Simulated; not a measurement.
# F6Li2Yb2, r2SCAN: a self-consistent calculation at fixed positions

Program: an electronic-structure code (development build), plane waves with its own PAW datasets. The cell is a known structure type with other elements put in, at an estimated volume. It was generated, and needn't be a real material.

## Input

Lengths are in Å, energies in eV and positions fractional. Keys for the starting density, mixing and convergence are left out.

```yaml
crystal:
  lattice:
    - [3.10105458, 0.0, 0.0]
    - [1.55052729, -5.15361605, 0.0]
    - [0.0, 0.0, -7.58485808]
  atoms:
    - { symbol: F, position: [0.9251, 0.1498, 0.75] }
    - { symbol: F, position: [0.0749, 0.8502, 0.25] }
    - { symbol: F, position: [0.6245, 0.751, 0.9431] }
    - { symbol: F, position: [0.3755, 0.249, 0.4431] }
    - { symbol: F, position: [0.3755, 0.249, 0.0569] }
    - { symbol: F, position: [0.6245, 0.751, 0.5569] }
    - { symbol: Li, position: [0.2558, 0.4884, 0.75] }
    - { symbol: Li, position: [0.7442, 0.5116, 0.25] }
    - { symbol: Yb, position: [0.0, 0.0, 0.0] }
    - { symbol: Yb, position: [0.0, 0.0, 0.5] }
kpoints:
  mp_grid: { grid: [6, 4, 3], shift: [0.5, 0.0, 0.5] }
magnetization:
  spin_polarized: true
scf:
  occupations: { method: methfessel_paxton, width: 0.0211 }
hamiltonian:
  pseudopotentials: { kind: paw }
  xc: r2scan
basis:
  ecutwfc: 500
```

## Result

- Free energy: -32893.6048 eV per cell, -3289.3605 eV per atom (its zero depends on the PAW datasets)
- Energy extrapolated to zero smearing: -32893.6047 eV per cell
- Valence electrons: 96
- k-points at the start of the run: 24
- Spin: collinear
- Total spin moment of the cell: about 0.3 μB

Electrons near each atom are the smooth valence density's integral over a sphere (radii in Å: F 0.96, Li 1.40, Yb 1.40). The spheres may overlap, only waves up to 11 Å⁻¹ are summed, and the values aren't ionic charges. The spin moments are the program's own, from other spheres that don't overlap.

| Atom | Electrons | Spin moment, μB |
|---|---|---|
| F 1 | 6.84 | 0.00 |
| F 2 | 6.84 | 0.00 |
| F 3 | 6.83 | 0.00 |
| F 4 | 6.83 | 0.00 |
| F 5 | 6.83 | 0.00 |
| F 6 | 6.83 | 0.00 |
| Li 7 | 2.37 | 0.00 |
| Li 8 | 2.37 | 0.00 |
| Yb 9 | 22.99 | 0.16 |
| Yb 10 | 22.99 | 0.16 |

Long-wave Fourier components of the smooth valence density, as its integral over the cell times exp(-iG·r), in electrons:

| h k l | d, Å | Re | Im |
|---|---|---|---|
| 0 1 0 | 5.154 | 44.6 | 0.00 |
| 0 1 1 | 4.263 | 1.66 | 0.00 |
| 0 1 -1 | 4.263 | -1.66 | 0.00 |
| 0 0 2 | 3.792 | 39.6 | 0.00 |
| 0 1 2 | 3.054 | 30.7 | 0.00 |
| 0 1 -2 | 3.054 | 30.7 | 0.00 |
| 1 0 0 | 2.970 | 27.1 | 0.00 |
| 1 1 0 | 2.970 | 27.1 | 0.00 |
| 1 0 1 | 2.765 | -6.58 | 0.00 |
| 1 0 -1 | 2.765 | 6.58 | 0.00 |
| 1 1 1 | 2.765 | 6.58 | 0.00 |
| 1 1 -1 | 2.765 | -6.58 | 0.00 |
| 0 2 0 | 2.577 | 10.1 | 0.00 |
| 0 2 1 | 2.440 | 8.66 | 0.00 |

This state isn't known to be the ground state.
